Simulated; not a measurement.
# W, a composed functional: a self-consistent calculation at fixed positions

Program: an electronic-structure code (development build), plane waves with its own PAW datasets. The cell matches entry 9006499 of the Crystallography Open Database, at 0.975 times its volume per atom.

## Input

Lengths are in Å, energies in eV and positions fractional. Keys for the starting density, mixing and convergence are left out.

```yaml
crystal:
  lattice:
    - [-1.58358442, 1.58358442, 1.58358442]
    - [1.58358442, -1.58358442, 1.58358442]
    - [1.58358442, 1.58358442, -1.58358442]
  atoms:
    - { symbol: W, position: [0.0, 0.0, 0.0], spin: 1.0 }
kpoints:
  mp_grid: { grid: [5, 5, 5], shift: [0, 0, 0] }
magnetization:
  spin_polarized: true
scf:
  occupations: { method: fermi_dirac }
hamiltonian:
  pseudopotentials: { kind: paw }
  xc:
    exchange: pbe
    correlation: pbe
    exx: { coeff: 0.491, omega: 0.247 }
basis:
  ecutwfc: 420
```

## Result

The hybrid ran on the mesh above. Its free energy and density were then corrected to a 8×8×8 mesh, by adding the change that a PBE run showed between the two meshes.

- Free energy: -10386.7583 eV per cell, -10386.7583 eV per atom (its zero depends on the PAW datasets)
- Valence electrons: 14
- k-points at the start of the run: 10
- Spin: collinear, with every site's spin moment under 0.01 μB

Electrons near each atom are the smooth valence density's integral over a sphere (radii in Å: W 1.40). The spheres may overlap, only waves up to 11 Å⁻¹ are summed, and the values aren't ionic charges.

| Atom | Electrons |
|---|---|
| W 1 | 12.63 |

Long-wave Fourier components of the smooth valence density, as its integral over the cell times exp(-iG·r), in electrons:

| h k l | d, Å | Re | Im |
|---|---|---|---|
| 0 0 1 | 2.240 | 4.72 | 0.00 |
| 0 1 0 | 2.240 | 4.72 | 0.00 |
| 0 1 -1 | 2.240 | 4.72 | 0.00 |
| 1 0 0 | 2.240 | 4.72 | 0.00 |
| 1 0 -1 | 2.240 | 4.72 | 0.00 |
| 1 -1 0 | 2.240 | 4.72 | 0.00 |
| 1 1 -1 | 1.584 | 2.09 | 0.00 |
| 1 -1 1 | 1.584 | 2.09 | 0.00 |
| 1 -1 -1 | 1.584 | 2.09 | 0.00 |
| 0 1 1 | 1.293 | 1.01 | 0.00 |
| 0 1 -2 | 1.293 | 1.01 | 0.00 |
| 0 2 -1 | 1.293 | 1.01 | 0.00 |
| 1 0 1 | 1.293 | 1.01 | 0.00 |
| 1 0 -2 | 1.293 | 1.01 | 0.00 |

This state isn't known to be the ground state.
